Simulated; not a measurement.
# Ca4B6Ag2, r2SCAN: a self-consistent calculation at fixed positions

Program: an electronic-structure code (development build), plane waves with its own PAW datasets. The cell is a known structure type with other elements put in, at an estimated volume. It was generated, and needn't be a real material.

## Input

Lengths are in Å, energies in eV and positions fractional. Keys for the starting density, mixing and convergence are left out.

```yaml
crystal:
  lattice:
    - [-3.823068, 6.61669, 0.0]
    - [3.823068, 0.0, 3.975255]
    - [3.823068, 6.61669, 0.0]
  atoms:
    - { symbol: Ca, position: [0.24885, 0.4977, 0.75115] }
    - { symbol: Ca, position: [0.75115, 0.5023, 0.24885] }
    - { symbol: Ca, position: [0.25, 0.5, 0.25] }
    - { symbol: Ca, position: [0.75, 0.5, 0.75] }
    - { symbol: B, position: [0.83667, 0.0, 0.32473] }
    - { symbol: B, position: [0.16333, 0.0, 0.67527] }
    - { symbol: B, position: [0.67527, 0.0, 0.16333] }
    - { symbol: B, position: [0.32473, 0.0, 0.83667] }
    - { symbol: B, position: [0.1618, 0.0, 0.1618] }
    - { symbol: B, position: [0.8382, 0.0, 0.8382] }
    - { symbol: Ag, position: [0.66668, 0.0, 0.66668] }
    - { symbol: Ag, position: [0.33332, 0.0, 0.33332] }
kpoints:
  mp_grid: { grid: [4, 5, 4], shift: [0.0, 0.0, 0.0] }
magnetization:
  spin_polarized: false
scf:
  occupations: { method: fermi_dirac, width: 0.0911 }
  lower_state_search: "off"
hamiltonian:
  pseudopotentials: { kind: paw }
  xc: r2scan
basis:
  ecutwfc: 500
```

## Result

- Free energy: -23430.3765 eV per cell, -1952.5314 eV per atom (its zero depends on the PAW datasets)
- Energy extrapolated to zero smearing: -23430.2742 eV per cell
- Valence electrons: 96
- k-points at the start of the run: 27
- Spin: not polarised

Electrons near each atom are the smooth valence density's integral over a sphere (radii in Å: Ca 1.40, B 1.15, Ag 1.40). The spheres may overlap, only waves up to 11 Å⁻¹ are summed, and the values aren't ionic charges.

| Atom | Electrons |
|---|---|
| Ca 1 | 8.46 |
| Ca 2 | 8.46 |
| Ca 3 | 8.47 |
| Ca 4 | 8.47 |
| B 5 | 2.46 |
| B 6 | 2.46 |
| B 7 | 2.46 |
| B 8 | 2.46 |
| B 9 | 2.45 |
| B 10 | 2.45 |
| Ag 11 | 18.42 |
| Ag 12 | 18.42 |

Long-wave Fourier components of the smooth valence density, as its integral over the cell times exp(-iG·r), in electrons:

| h k l | d, Å | Re | Im |
|---|---|---|---|
| 1 0 1 | 6.617 | -14.1 | 0.00 |
| 0 0 1 | 5.088 | -13.4 | 0.00 |
| 0 1 1 | 5.088 | -13.4 | 0.00 |
| 1 0 0 | 5.088 | -13.4 | 0.00 |
| 1 -1 0 | 5.088 | -13.4 | 0.00 |
| 0 1 0 | 3.975 | 14.1 | 0.00 |
| 1 -1 -1 | 3.823 | 25.5 | 0.00 |
| 1 0 2 | 3.444 | 24.4 | 0.00 |
| 1 1 2 | 3.444 | 24.4 | 0.00 |
| 2 0 1 | 3.444 | 24.4 | 0.00 |
| 2 -1 1 | 3.444 | 24.4 | 0.00 |
| 1 -1 1 | 3.408 | -11.8 | 0.00 |
| 1 1 1 | 3.408 | -11.8 | 0.00 |
| 0 1 2 | 3.310 | 6.15 | 0.00 |

This state isn't known to be the ground state.
